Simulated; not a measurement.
# S8Ga2Sc2Na, a composed functional: a self-consistent calculation at fixed positions

Program: an electronic-structure code (development build), plane waves with its own PAW datasets. The cell is a crystal's, with a point defect. It was generated, and needn't be a real material.

## Input

Lengths are in Å, energies in eV and positions fractional. Keys for the starting density, mixing and convergence are left out.

```yaml
crystal:
  lattice:
    - [7.418774, -0.040941, -0.042721]
    - [-3.744843, 6.587122, 0.01192]
    - [-0.034431, -0.008786, 6.09392]
  atoms:
    - { symbol: S, position: [0.330007, 0.655396, 0.76287] }
    - { symbol: S, position: [0.666496, 0.333964, 0.231934] }
    - { symbol: S, position: [0.650712, 0.82804, 0.244423] }
    - { symbol: S, position: [0.172842, 0.831204, 0.244544] }
    - { symbol: S, position: [0.171768, 0.349638, 0.236658] }
    - { symbol: S, position: [0.828335, 0.650538, 0.762408] }
    - { symbol: S, position: [0.827731, 0.172552, 0.771369] }
    - { symbol: S, position: [0.353262, 0.178848, 0.7616] }
    - { symbol: Ga, position: [0.347883, 0.678792, 0.400563] }
    - { symbol: Ga, position: [0.659814, 0.333475, 0.598065] }
    - { symbol: Sc, position: [0.993106, 0.503055, 0.997824] }
    - { symbol: Sc, position: [0.495525, 0.491121, 0.998295] }
    - { symbol: Na, position: [0.991043, 0.996176, 0.494215] }
kpoints:
  mp_grid: { grid: [3, 3, 3], shift: [0.0, 0.5, 0.0] }
magnetization:
  spin_polarized: false
scf:
  occupations: { method: fermi_dirac }
  lower_state_search: "off"
hamiltonian:
  pseudopotentials: { kind: paw }
  xc:
    exchange: { pbe: { weight: 1.0, kappa: 1.189, mu: 0.2468 } }
    correlation: pbesol
basis:
  ecutwfc: 420
```

## Result

- Free energy: -20718.8198 eV per cell, -1593.7554 eV per atom (its zero depends on the PAW datasets)
- Energy extrapolated to zero smearing: -20718.6326 eV per cell
- Valence electrons: 105
- k-points at the start of the run: 14
- Spin: not polarised

Electrons near each atom are the smooth valence density's integral over a sphere (radii in Å: S 1.32, Ga 1.40, Sc 1.40, Na 1.40). The spheres may overlap, only waves up to 11 Å⁻¹ are summed, and the values aren't ionic charges.

| Atom | Electrons |
|---|---|
| S 1 | 5.35 |
| S 2 | 5.36 |
| S 3 | 5.30 |
| S 4 | 5.22 |
| S 5 | 5.37 |
| S 6 | 5.42 |
| S 7 | 5.20 |
| S 8 | 5.30 |
| Ga 9 | 12.41 |
| Ga 10 | 12.37 |
| Sc 11 | 9.62 |
| Sc 12 | 9.61 |
| Na 13 | 8.34 |

Long-wave Fourier components of the smooth valence density, as its integral over the cell times exp(-iG·r), in electrons:

| h k l | d, Å | Re | Im |
|---|---|---|---|
| 0 1 0 | 6.566 | -23.5 | -0.06 |
| 1 -1 0 | 6.489 | -4.34 | -0.65 |
| 1 0 0 | 6.429 | -6.33 | 0.92 |
| 0 0 1 | 6.094 | -5.31 | -0.20 |
| 0 1 -1 | 4.473 | -27.9 | -0.04 |
| 1 -1 -1 | 4.461 | -11.4 | -0.78 |
| 0 1 1 | 4.460 | -4.09 | -2.80 |
| 1 0 -1 | 4.448 | 13.0 | -0.27 |
| 1 -1 1 | 4.423 | 12.0 | -0.64 |
| 1 0 1 | 4.398 | -8.99 | -0.21 |
| 1 -2 0 | 3.788 | 27.2 | 2.02 |
| 1 1 0 | 3.752 | 27.0 | 0.24 |
| 2 -1 0 | 3.709 | 12.4 | -0.46 |
| 0 2 0 | 3.283 | -1.73 | 1.75 |

This state isn't known to be the ground state.
